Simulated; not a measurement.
# Ag2Tl2S4, HSE06: a self-consistent calculation at fixed positions

Program: an electronic-structure code (development build), plane waves with its own PAW datasets. The cell is a known structure type with other elements put in, then strained and with its atoms displaced. It was generated, and needn't be a real material.

## Input

Lengths are in Å, energies in eV and positions fractional. Keys for the starting density, mixing and convergence are left out.

```yaml
crystal:
  lattice:
    - [-0.123269, 5.979243, 0.116587]
    - [6.127902, -0.123269, -0.07125]
    - [3.066498, 2.822966, -5.334756]
  atoms:
    - { symbol: Ag, position: [0.008056, 0.973224, 0.000897] }
    - { symbol: Ag, position: [0.707474, 0.17118, 0.530086] }
    - { symbol: Tl, position: [0.528, 0.522122, 0.990641] }
    - { symbol: Tl, position: [0.303002, 0.78458, 0.474297] }
    - { symbol: S, position: [0.398515, 0.415468, 0.758796] }
    - { symbol: S, position: [0.563677, 0.121367, 0.230486] }
    - { symbol: S, position: [0.92546, 0.81282, 0.724371] }
    - { symbol: S, position: [0.210232, 0.620804, 0.262218] }
kpoints:
  mp_grid: { grid: [2, 2, 2], shift: [0, 0, 0] }
magnetization:
  spin_polarized: false
scf:
  occupations: { method: fermi_dirac }
hamiltonian:
  pseudopotentials: { kind: paw }
  xc: hse06
basis:
  ecutwfc: 420
```

## Result

The hybrid ran on the mesh above. Its free energy and density were then corrected to a 4×4×4 mesh, by adding the change that a PBE run showed between the two meshes.

- Free energy: -41690.0583 eV per cell, -5211.2573 eV per atom (its zero depends on the PAW datasets)
- Valence electrons: 88
- k-points at the start of the run: 8
- Spin: not polarised

Electrons near each atom are the smooth valence density's integral over a sphere (radii in Å: Ag 1.40, Tl 1.40, S 1.32). The spheres may overlap, only waves up to 11 Å⁻¹ are summed, and the values aren't ionic charges.

| Atom | Electrons |
|---|---|
| Ag 1 | 17.86 |
| Ag 2 | 17.87 |
| Tl 3 | 11.70 |
| Tl 4 | 12.04 |
| S 5 | 5.45 |
| S 6 | 5.94 |
| S 7 | 5.56 |
| S 8 | 5.49 |

Long-wave Fourier components of the smooth valence density, as its integral over the cell times exp(-iG·r), in electrons:

| h k l | d, Å | Re | Im |
|---|---|---|---|
| 0 1 1 | 5.367 | -1.19 | 5.27 |
| 0 0 1 | 5.353 | 0.14 | 1.94 |
| 1 0 0 | 5.303 | -4.03 | 3.74 |
| 0 1 0 | 5.264 | 13.8 | 1.57 |
| 1 0 1 | 5.133 | 5.80 | -2.60 |
| 1 -1 0 | 4.364 | -0.02 | -0.60 |
| 1 1 1 | 4.192 | 2.06 | -4.75 |
| 1 -1 -1 | 3.458 | 40.0 | -17.9 |
| 1 1 0 | 3.319 | 38.1 | 16.2 |
| 1 -1 1 | 3.312 | 42.5 | 3.05 |
| 1 1 2 | 3.282 | 40.1 | -7.07 |
| 1 0 -1 | 3.117 | 15.6 | -6.55 |
| 0 1 2 | 3.114 | 8.20 | -6.16 |
| 0 2 1 | 3.061 | 25.3 | 8.89 |

This state isn't known to be the ground state.
